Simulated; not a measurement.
# Ti4Ge8, r2SCAN: a self-consistent calculation at fixed positions

Program: an electronic-structure code (development build), plane waves with its own PAW datasets. The cell is strained, with displaced atoms. It was generated, and needn't be a real material.

## Input

Lengths are in Å, energies in eV and positions fractional. Keys for the starting density, mixing and convergence are left out.

```yaml
crystal:
  lattice:
    - [-4.415334, 2.486528, 0.058915]
    - [-0.068293, -2.506217, 4.274608]
    - [4.389083, 5.027453, 4.212961]
  atoms:
    - { symbol: Ti, position: [0.012152, 0.975729, 0.017499] }
    - { symbol: Ti, position: [0.538071, 0.522407, 0.505596] }
    - { symbol: Ti, position: [0.395887, 0.630159, 0.899614] }
    - { symbol: Ti, position: [0.851476, 0.113672, 0.377167] }
    - { symbol: Ge, position: [0.008831, 0.380279, 0.70754] }
    - { symbol: Ge, position: [0.555795, 0.814469, 0.17179] }
    - { symbol: Ge, position: [0.460685, 0.176306, 0.8271] }
    - { symbol: Ge, position: [0.060441, 0.683697, 0.373118] }
    - { symbol: Ge, position: [0.329111, 0.284832, 0.20011] }
    - { symbol: Ge, position: [0.821999, 0.781856, 0.733311] }
    - { symbol: Ge, position: [0.372221, 0.993574, 0.557466] }
    - { symbol: Ge, position: [0.795915, 0.425362, 0.032602] }
kpoints:
  mp_grid: { grid: [4, 4, 3], shift: [0.5, 0.0, 0.5] }
magnetization:
  spin_polarized: false
scf:
  occupations: { method: cold, width: 0.0385 }
  lower_state_search: "off"
hamiltonian:
  pseudopotentials: { kind: paw }
  xc: r2scan
basis:
  ecutwfc: 500
```

## Result

- Free energy: -44442.6793 eV per cell, -3703.5566 eV per atom (its zero depends on the PAW datasets)
- Energy extrapolated to zero smearing: -44442.6790 eV per cell
- Valence electrons: 160
- k-points at the start of the run: 24
- Spin: not polarised

Electrons near each atom are the smooth valence density's integral over a sphere (radii in Å: Ti 1.40, Ge 1.40). The spheres may overlap, only waves up to 11 Å⁻¹ are summed, and the values aren't ionic charges.

| Atom | Electrons |
|---|---|
| Ti 1 | 11.04 |
| Ti 2 | 11.03 |
| Ti 3 | 11.33 |
| Ti 4 | 10.88 |
| Ge 5 | 13.12 |
| Ge 6 | 13.31 |
| Ge 7 | 13.36 |
| Ge 8 | 13.13 |
| Ge 9 | 13.14 |
| Ge 10 | 13.30 |
| Ge 11 | 13.25 |
| Ge 12 | 13.22 |

Long-wave Fourier components of the smooth valence density, as its integral over the cell times exp(-iG·r), in electrons:

| h k l | d, Å | Re | Im |
|---|---|---|---|
| 0 0 1 | 7.746 | 3.88 | 3.79 |
| 1 0 0 | 4.887 | -6.88 | 2.66 |
| 0 1 0 | 4.804 | -1.75 | 1.85 |
| 1 0 -1 | 4.425 | -1.21 | 4.90 |
| 0 1 1 | 4.273 | -1.36 | -8.65 |
| 0 1 -1 | 3.916 | -5.95 | -2.12 |
| 1 0 1 | 3.893 | -6.84 | 5.59 |
| 0 0 2 | 3.873 | -3.23 | -0.54 |
| 1 -1 0 | 3.853 | 4.70 | -6.28 |
| 1 -1 -1 | 3.743 | 1.55 | 5.41 |
| 1 0 -2 | 3.268 | -5.35 | -5.28 |
| 1 -1 1 | 3.216 | 15.5 | -1.59 |
| 0 1 2 | 3.169 | -3.67 | 1.41 |
| 1 1 0 | 3.116 | -12.2 | -2.58 |

This state isn't known to be the ground state.
